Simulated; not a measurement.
# MgW, a composed functional: a self-consistent calculation at fixed positions

Program: an electronic-structure code (development build), plane waves with its own PAW datasets. The cell is a known structure type with other elements put in, at an estimated volume. It was generated, and needn't be a real material.

## Input

Lengths are in Å, energies in eV and positions fractional. Keys for the starting density, mixing and convergence are left out.

```yaml
crystal:
  lattice:
    - [0.0, 2.304794, 2.304794]
    - [2.304794, 0.0, 2.304794]
    - [2.304794, 2.304794, 0.0]
  atoms:
    - { symbol: Mg, position: [0.0, 0.0, 0.0] }
    - { symbol: W, position: [0.5, 0.5, 0.5], spin: 1.0 }
kpoints:
  mp_grid: { grid: [4, 4, 4], shift: [0, 0, 0] }
magnetization:
  spin_polarized: true
scf:
  occupations: { method: cold, width: 0.0336 }
hamiltonian:
  pseudopotentials: { kind: paw }
  xc:
    exchange: pbe
    correlation: pbe
    exx: { coeff: 0.365, omega: 0.202 }
basis:
  ecutwfc: 420
```

## Result

The hybrid ran on the mesh above. Its free energy and density were then corrected to a 7×7×7 mesh, by adding the change that a PBE run showed between the two meshes.

- Free energy: -12303.6933 eV per cell, -6151.8467 eV per atom (its zero depends on the PAW datasets)
- Valence electrons: 24
- Spin: collinear
- Total spin moment of the cell: about -0.1 μB

Electrons near each atom are the smooth valence density's integral over a sphere (radii in Å: Mg 1.40, W 1.40). The spheres may overlap, only waves up to 11 Å⁻¹ are summed, and the values aren't ionic charges. The spin moments are the program's own, from other spheres that don't overlap.

| Atom | Electrons | Spin moment, μB |
|---|---|---|
| Mg 1 | 11.11 | -0.01 |
| W 2 | 12.94 | -0.14 |

Long-wave Fourier components of the smooth valence density, as its integral over the cell times exp(-iG·r), in electrons:

| h k l | d, Å | Re | Im |
|---|---|---|---|
| 0 0 1 | 2.661 | 0.43 | 0.00 |
| 0 1 0 | 2.661 | 0.44 | 0.00 |
| 1 0 0 | 2.661 | 0.43 | 0.00 |
| 1 1 1 | 2.661 | 0.44 | 0.00 |
| 0 1 1 | 2.305 | 11.3 | 0.00 |
| 1 0 1 | 2.305 | 11.3 | 0.00 |
| 1 1 0 | 2.305 | 11.3 | 0.00 |
| 0 1 -1 | 1.630 | 7.26 | 0.00 |
| 1 0 -1 | 1.630 | 7.29 | 0.00 |
| 1 1 2 | 1.630 | 7.26 | 0.00 |
| 1 2 1 | 1.630 | 7.27 | 0.00 |
| 1 -1 0 | 1.630 | 7.26 | 0.00 |
| 2 1 1 | 1.630 | 7.26 | 0.00 |
| 0 1 2 | 1.390 | 2.82 | 0.00 |

This state isn't known to be the ground state.
